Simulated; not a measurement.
# CdKBr3, Hartree-Fock: a self-consistent calculation at fixed positions

Program: an electronic-structure code (development build), plane waves with its own PAW datasets. The cell is a known structure type with other elements put in, then strained and with its atoms displaced. It was generated, and needn't be a real material.

## Input

Lengths are in Å, energies in eV and positions fractional. Keys for the starting density, mixing and convergence are left out.

```yaml
crystal:
  lattice:
    - [5.266567, 0.017593, 0.058589]
    - [0.017593, 5.128287, -0.168625]
    - [0.058589, -0.168625, 5.674234]
  atoms:
    - { symbol: Cd, position: [0.500466, 0.495961, 0.503847] }
    - { symbol: K, position: [0.00159, 0.993587, 0.002285] }
    - { symbol: Br, position: [0.000706, 0.488131, 0.508182] }
    - { symbol: Br, position: [0.508889, 0.991001, 0.496803] }
    - { symbol: Br, position: [0.502159, 0.500592, 0.994082] }
kpoints:
  mp_grid: { grid: [2, 2, 2], shift: [0, 0, 0] }
magnetization:
  spin_polarized: false
scf:
  occupations: { method: fermi_dirac }
hamiltonian:
  pseudopotentials: { kind: paw }
  xc: hf
basis:
  ecutwfc: 420
```

## Result

The hybrid ran on the mesh above. Its free energy and density were then corrected to a 4×4×3 mesh, by adding the change that a PBE run showed between the two meshes.

- Free energy: -17957.5366 eV per cell, -3591.5073 eV per atom (its zero depends on the PAW datasets)
- Valence electrons: 50
- k-points at the start of the run: 8
- Spin: not polarised

Electrons near each atom are the smooth valence density's integral over a sphere (radii in Å: Cd 1.40, K 1.40, Br 1.40). The spheres may overlap, only waves up to 11 Å⁻¹ are summed, and the values aren't ionic charges.

| Atom | Electrons |
|---|---|
| Cd 1 | 18.60 |
| K 2 | 7.77 |
| Br 3 | 6.24 |
| Br 4 | 6.27 |
| Br 5 | 6.18 |

Long-wave Fourier components of the smooth valence density, as its integral over the cell times exp(-iG·r), in electrons:

| h k l | d, Å | Re | Im |
|---|---|---|---|
| 0 0 1 | 5.665 | -15.7 | 0.70 |
| 1 0 0 | 5.266 | -15.4 | 0.33 |
| 0 1 0 | 5.121 | -15.3 | -0.22 |
| 0 1 -1 | 3.923 | 17.1 | 1.65 |
| 1 0 1 | 3.899 | 17.1 | -0.58 |
| 1 0 -1 | 3.816 | 17.0 | 0.06 |
| 0 1 1 | 3.686 | 16.9 | -0.18 |
| 1 1 0 | 3.685 | 16.9 | 0.16 |
| 1 -1 0 | 3.657 | 16.8 | 0.01 |
| 1 -1 1 | 3.160 | 0.93 | -0.23 |
| 1 1 -1 | 3.132 | 0.83 | -0.27 |
| 1 1 1 | 3.048 | 0.48 | 0.29 |
| 1 -1 -1 | 2.992 | 0.20 | -0.73 |
| 0 0 2 | 2.832 | 25.4 | -0.73 |

This state isn't known to be the ground state.
